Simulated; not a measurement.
# Ga2Se4Tl2, a composed functional: a self-consistent calculation at fixed positions

Program: an electronic-structure code (development build), plane waves with its own PAW datasets. The cell is a known structure type with other elements put in, at an estimated volume, with no exact symmetry. It was generated, and needn't be a real material.

## Input

Lengths are in Å, energies in eV and positions fractional. Keys for the starting density, mixing and convergence are left out.

```yaml
crystal:
  lattice:
    - [0.10384214, -0.03955843, 6.7071564]
    - [4.25726267, -4.13202553, 3.44161258]
    - [4.02359897, 4.00220398, -3.31411396]
  atoms:
    - { symbol: Ga, position: [0.762552, 0.494124, 0.507892] }
    - { symbol: Ga, position: [0.25624, 0.498831, 0.501479] }
    - { symbol: Se, position: [0.680623, 0.49561, 0.845233] }
    - { symbol: Se, position: [0.172378, 0.155193, 0.502586] }
    - { symbol: Se, position: [0.319119, 0.507314, 0.157711] }
    - { symbol: Se, position: [0.828951, 0.835845, 0.499958] }
    - { symbol: Tl, position: [0.238654, 0.009553, 0.992631] }
    - { symbol: Tl, position: [0.75856, 0.995787, 0.998159] }
kpoints:
  mp_grid: { grid: [4, 3, 3], shift: [0.0, 0.5, 0.5] }
magnetization:
  spin_polarized: false
scf:
  occupations: { method: fermi_dirac }
  lower_state_search: "off"
hamiltonian:
  pseudopotentials: { kind: paw }
  xc: { exchange: { pbe: 0.4, rpbe: 0.6 }, correlation: pbe }
basis:
  ecutwfc: 420
```

## Result

- Free energy: -52373.9704 eV per cell, -6546.7463 eV per atom (its zero depends on the PAW datasets)
- Energy extrapolated to zero smearing: -52373.9690 eV per cell
- Valence electrons: 116
- k-points at the start of the run: 19
- Spin: not polarised

Electrons near each atom are the smooth valence density's integral over a sphere (radii in Å: Ga 1.40, Se 1.40, Tl 1.40). The spheres may overlap, only waves up to 11 Å⁻¹ are summed, and the values aren't ionic charges.

| Atom | Electrons |
|---|---|
| Ga 1 | 11.83 |
| Ga 2 | 11.81 |
| Se 3 | 14.94 |
| Se 4 | 14.92 |
| Se 5 | 14.92 |
| Se 6 | 14.93 |
| Tl 7 | 11.14 |
| Tl 8 | 11.13 |

Long-wave Fourier components of the smooth valence density, as its integral over the cell times exp(-iG·r), in electrons:

| h k l | d, Å | Re | Im |
|---|---|---|---|
| 0 1 0 | 5.878 | -14.8 | -0.17 |
| 0 0 1 | 5.696 | -14.3 | 1.35 |
| 1 1 0 | 5.289 | -0.68 | -0.43 |
| 1 1 -1 | 5.191 | -0.47 | 0.43 |
| 1 0 0 | 5.134 | 3.11 | -0.08 |
| 1 0 -1 | 5.133 | 2.04 | 0.07 |
| 0 1 1 | 4.137 | 11.7 | 0.04 |
| 0 1 -1 | 4.046 | 9.54 | -0.26 |
| 2 1 -1 | 3.352 | 12.4 | 2.39 |
| 1 2 0 | 3.307 | -34.9 | -0.99 |
| 1 2 -1 | 3.259 | 33.3 | 1.34 |
| 1 1 1 | 3.227 | 35.0 | -0.23 |
| 1 -1 -1 | 3.216 | -33.7 | 0.29 |
| 1 -1 0 | 3.194 | 32.3 | -0.56 |

This state isn't known to be the ground state.
